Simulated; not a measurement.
# Lu3Si3Mn3, a composed functional: a self-consistent calculation at fixed positions

Program: an electronic-structure code (development build), plane waves with its own PAW datasets. The cell is a known structure type with other elements put in, then strained and with its atoms displaced. It was generated, and needn't be a real material.

## Input

Lengths are in Å, energies in eV and positions fractional. Keys for the starting density, mixing and convergence are left out.

```yaml
crystal:
  lattice:
    - [3.24706, 5.683838, 0.122869]
    - [-3.583326, 5.877981, 0.026526]
    - [0.058795, 0.052638, 4.276069]
  atoms:
    - { symbol: Lu, position: [0.561109, 0.478622, 0.501618] }
    - { symbol: Lu, position: [0.435206, 0.004568, 0.501153] }
    - { symbol: Lu, position: [0.008773, 0.556093, 0.480305] }
    - { symbol: Si, position: [0.9989, 0.995418, 0.482369] }
    - { symbol: Si, position: [0.334854, 0.342299, 0.972883] }
    - { symbol: Si, position: [0.661765, 0.667161, 0.978558] }
    - { symbol: Mn, position: [0.247268, 0.726038, 0.993392] }
    - { symbol: Mn, position: [0.767796, 0.996766, 0.988083] }
    - { symbol: Mn, position: [0.006131, 0.246337, 0.981198] }
kpoints:
  mp_grid: { grid: [3, 3, 4], shift: [0.5, 0.5, 0.0] }
magnetization:
  spin_polarized: false
scf:
  occupations: { method: fermi_dirac }
  lower_state_search: "off"
hamiltonian:
  pseudopotentials: { kind: paw }
  xc: { exchange: r2scan, correlation: pbesol }
basis:
  ecutwfc: 500
```

## Result

- Free energy: -57913.4306 eV per cell, -6434.8256 eV per atom (its zero depends on the PAW datasets)
- Energy extrapolated to zero smearing: -57913.2109 eV per cell
- Valence electrons: 132
- k-points at the start of the run: 19
- Spin: not polarised

Electrons near each atom are the smooth valence density's integral over a sphere (radii in Å: Lu 1.40, Si 1.40, Mn 1.40). The spheres may overlap, only waves up to 11 Å⁻¹ are summed, and the values aren't ionic charges.

| Atom | Electrons |
|---|---|
| Lu 1 | 22.97 |
| Lu 2 | 22.86 |
| Lu 3 | 22.91 |
| Si 4 | 3.26 |
| Si 5 | 3.54 |
| Si 6 | 3.54 |
| Mn 7 | 14.46 |
| Mn 8 | 14.32 |
| Mn 9 | 14.29 |

Long-wave Fourier components of the smooth valence density, as the integral over the cell of the density times exp(-iG·r), in electrons:

| h k l | d, Å | Re | Im |
|---|---|---|---|
| 0 1 0 | 6.027 | -9.14 | 4.41 |
| 1 1 0 | 5.772 | -4.93 | -2.53 |
| 1 0 0 | 5.728 | -3.70 | -2.31 |
| 0 0 1 | 4.274 | -21.4 | 1.23 |
| 0 1 -1 | 3.506 | 22.0 | -5.66 |
| 1 0 1 | 3.489 | 24.9 | -0.77 |
| 1 1 1 | 3.479 | 26.5 | 8.30 |
| 0 1 1 | 3.467 | 25.4 | -0.70 |
| 1 2 0 | 3.438 | -31.8 | 4.95 |
| 1 -1 0 | 3.410 | -22.7 | 1.73 |
| 1 1 -1 | 3.392 | 23.6 | 3.69 |
| 1 0 -1 | 3.365 | 25.5 | 2.41 |
| 2 1 0 | 3.271 | -23.2 | 12.0 |
| 0 2 0 | 3.013 | 37.0 | -10.7 |

This state isn't known to be the ground state. Spin polarisation was switched off, and a magnetic state may lie much lower.
